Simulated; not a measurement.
# SnMnF5, r2SCAN: a self-consistent calculation at fixed positions

Program: an electronic-structure code (development build), plane waves with its own PAW datasets. The cell is a crystal's, with a point defect. It was generated, and needn't be a real material.

## Input

Lengths are in Å, energies in eV and positions fractional. Keys for the starting density, mixing and convergence are left out.

```yaml
crystal:
  lattice:
    - [2.813511, 4.887904, 0.059041]
    - [-2.603638, 4.766733, -0.022153]
    - [0.000761, -3.199663, 4.608279]
  atoms:
    - { symbol: Sn, position: [0.060565, 0.979379, 0.008389] }
    - { symbol: Mn, position: [0.525176, 0.49144, 0.484535] }
    - { symbol: F, position: [0.383461, 0.808965, 0.172974] }
    - { symbol: F, position: [0.025088, 0.381429, 0.213117] }
    - { symbol: F, position: [0.783908, 0.017342, 0.225006] }
    - { symbol: F, position: [0.958012, 0.548881, 0.715963] }
    - { symbol: F, position: [0.213959, 0.981158, 0.749034] }
kpoints:
  mp_grid: { grid: [4, 4, 4], shift: [0.0, 0.0, 0.0] }
magnetization:
  spin_polarized: false
scf:
  occupations: { method: tetrahedron }
  lower_state_search: "off"
hamiltonian:
  pseudopotentials: { kind: paw }
  xc: r2scan
basis:
  ecutwfc: 500
```

## Result

- Free energy: -13984.0511 eV per cell, -1997.7216 eV per atom (its zero depends on the PAW datasets)
- Valence electrons: 64
- k-points at the start of the run: 36
- Spin: not polarised

Electrons near each atom are the smooth valence density's integral over a sphere (radii in Å: Sn 1.40, Mn 1.40, F 0.96). The spheres may overlap, only waves up to 11 Å⁻¹ are summed, and the values aren't ionic charges.

| Atom | Electrons |
|---|---|
| Sn 1 | 13.83 |
| Mn 2 | 13.61 |
| F 3 | 7.05 |
| F 4 | 6.78 |
| F 5 | 6.65 |
| F 6 | 6.65 |
| F 7 | 6.70 |

Long-wave Fourier components of the smooth valence density, as its integral over the cell times exp(-iG·r), in electrons:

| h k l | d, Å | Re | Im |
|---|---|---|---|
| 0 0 1 | 4.619 | 2.14 | -7.27 |
| 1 0 0 | 4.588 | 8.08 | -5.39 |
| 1 1 -1 | 4.546 | -3.58 | 0.74 |
| 0 1 0 | 4.365 | 2.11 | 4.25 |
| 1 1 0 | 3.971 | 15.8 | -12.5 |
| 1 0 -1 | 3.897 | 12.6 | -11.5 |
| 0 1 -1 | 3.892 | 25.5 | 5.61 |
| 1 0 1 | 2.852 | 20.6 | -1.60 |
| 2 1 -1 | 2.819 | 6.18 | -10.3 |
| 1 1 -2 | 2.805 | 25.2 | -0.65 |
| 0 1 1 | 2.745 | 17.1 | 0.33 |
| 1 2 -1 | 2.713 | 3.23 | 1.18 |
| 1 -1 0 | 2.706 | 4.95 | -2.03 |
| 2 1 0 | 2.430 | -24.8 | -2.61 |

This state isn't known to be the ground state.
